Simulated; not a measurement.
# FeO3La, PBE +U: a self-consistent calculation at fixed positions

Program: an electronic-structure code (development build), plane waves with its own PAW datasets. The cell is a known structure type with other elements put in, at an estimated volume. It was generated, and needn't be a real material.

## Input

Lengths are in Å, energies in eV and positions fractional. Keys for the starting density, mixing and convergence are left out.

```yaml
crystal:
  lattice:
    - [4.04199507, 0.0, 0.0]
    - [0.0, 4.04199507, 0.0]
    - [0.0, 0.0, 4.04199507]
  atoms:
    - { symbol: Fe, position: [0.0, 0.0, 0.0], spin: 5.0 }
    - { symbol: O, position: [0.5, 0.0, 0.0] }
    - { symbol: O, position: [0.0, 0.5, 0.0] }
    - { symbol: O, position: [0.0, 0.0, 0.5] }
    - { symbol: La, position: [0.5, 0.5, 0.5] }
kpoints:
  mp_grid: { grid: [5, 5, 5], shift: [0.0, 0.0, 0.0] }
magnetization:
  spin_polarized: true
scf:
  occupations: { method: fermi_dirac }
hamiltonian:
  pseudopotentials: { kind: paw }
  xc: pbe
  hubbard:
    projectors: all-electron-ortho-atomic
    sites: [{ species: Fe, l: d, u_eff: 2.71 }]
basis:
  ecutwfc: 420
```

## Result

- Free energy: -12435.3846 eV per cell, -2487.0769 eV per atom (its zero depends on the PAW datasets)
- Energy extrapolated to zero smearing: -12435.3658 eV per cell
- Valence electrons: 45
- k-points at the start of the run: 10
- Spin: collinear
- Total spin moment of the cell: about 4.8 μB

Electrons near each atom are the smooth valence density's integral over a sphere (radii in Å: Fe 1.40, O 0.95, La 1.40). The spheres may overlap, only waves up to 11 Å⁻¹ are summed, and the values aren't ionic charges. The spin moments are the program's own, from other spheres that don't overlap.

| Atom | Electrons | Spin moment, μB |
|---|---|---|
| Fe 1 | 15.85 | 3.85 |
| O 2 | 5.65 | 0.20 |
| O 3 | 5.65 | 0.20 |
| O 4 | 5.65 | 0.20 |
| La 5 | 8.02 | 0.00 |

Eigenvalues of the Hubbard occupation matrices (spin up; spin down):

- Fe 1 3d: 0.98 0.98 1.00 1.00 1.00; 0.14 0.14 0.14 0.24 0.24

Long-wave Fourier components of the smooth valence density, as the integral over the cell of the density times exp(-iG·r), in electrons:

| h k l | d, Å | Re | Im |
|---|---|---|---|
| 0 0 1 | 4.042 | 12.1 | 0.00 |
| 0 1 0 | 4.042 | 12.1 | 0.00 |
| 1 0 0 | 4.042 | 12.1 | 0.00 |
| 0 1 1 | 2.858 | 10.1 | 0.00 |
| 0 1 -1 | 2.858 | 10.1 | 0.00 |
| 1 0 1 | 2.858 | 10.1 | 0.00 |
| 1 0 -1 | 2.858 | 10.1 | 0.00 |
| 1 1 0 | 2.858 | 10.1 | 0.00 |
| 1 -1 0 | 2.858 | 10.1 | 0.00 |
| 1 1 1 | 2.334 | -3.83 | 0.00 |
| 1 1 -1 | 2.334 | -3.83 | 0.00 |
| 1 -1 1 | 2.334 | -3.83 | 0.00 |
| 1 -1 -1 | 2.334 | -3.83 | 0.00 |
| 0 0 2 | 2.021 | 19.0 | 0.00 |

This state isn't known to be the ground state.
